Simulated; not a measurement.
# BiONH3, PBE: a self-consistent calculation at fixed positions

Program: an electronic-structure code (development build), plane waves with its own PAW datasets. The system is an isolated atom, molecule or cluster in a periodic box.

## Input

Lengths are in Å, energies in eV and positions fractional. Keys for the starting density, mixing and convergence are left out.

```yaml
crystal:
  lattice:
    - [11.403171, 0.0, 0.0]
    - [0.0, 11.724348, 0.0]
    - [0.0, 0.0, 10.561979]
  atoms:
    - { symbol: Bi, position: [0.411064403, 0.53412471, 0.431930978] }
    - { symbol: O, position: [0.390224978, 0.379535138, 0.421303843] }
    - { symbol: "N", position: [0.57268725, 0.578317126, 0.485716286] }
    - { symbol: H, position: [0.609775022, 0.497323792, 0.511611024] }
    - { symbol: H, position: [0.608716855, 0.619953119, 0.423123082] }
    - { symbol: H, position: [0.568702969, 0.620464862, 0.578696157] }
kpoints:
  mp_grid: { grid: [1, 1, 1], shift: [0.0, 0.0, 0.0] }
magnetization:
  spin_polarized: false
scf:
  occupations: { method: fermi_dirac }
  lower_state_search: "off"
hamiltonian:
  pseudopotentials: { kind: paw }
  xc: pbe
basis:
  ecutwfc: 420
```

## Result

- Free energy: -13390.9252 eV per cell, -2231.8209 eV per atom (its zero depends on the PAW datasets)
- Energy extrapolated to zero smearing: -13390.8549 eV per cell
- Valence electrons: 29
- k-points at the start of the run: 1
- Spin: not polarised

Electrons near each atom are the smooth valence density's integral over a sphere (radii in Å: Bi 1.40, O 0.95, N 1.02, H 0.66). The spheres may overlap, only waves up to 11 Å⁻¹ are summed, and the values aren't ionic charges.

| Atom | Electrons |
|---|---|
| Bi 1 | 13.45 |
| O 2 | 5.63 |
| N 3 | 5.59 |
| H 4 | 0.84 |
| H 5 | 1.15 |
| H 6 | 0.81 |

Long-wave Fourier components of the smooth valence density, as its integral over the cell times exp(-iG·r), in electrons:

| h k l | d, Å | Re | Im |
|---|---|---|---|
| 0 1 0 | 11.724 | -24.8 | 2.17 |
| 1 0 0 | 11.403 | -23.3 | -8.04 |
| 0 0 1 | 10.562 | -25.4 | -9.17 |
| 1 1 0 | 8.174 | 17.3 | 4.72 |
| 1 -1 0 | 8.174 | 22.6 | 9.00 |
| 0 1 1 | 7.847 | 21.1 | 5.71 |
| 0 1 -1 | 7.847 | 22.3 | -9.93 |
| 1 0 1 | 7.749 | 15.9 | 13.8 |
| 1 0 -1 | 7.749 | 24.9 | -0.70 |
| 1 1 1 | 6.465 | -11.0 | -9.03 |
| 1 1 -1 | 6.465 | -19.3 | 1.91 |
| 1 -1 1 | 6.465 | -16.5 | -14.7 |
| 1 -1 -1 | 6.465 | -23.4 | -0.69 |
| 0 2 0 | 5.862 | 14.7 | -4.72 |

This state isn't known to be the ground state.
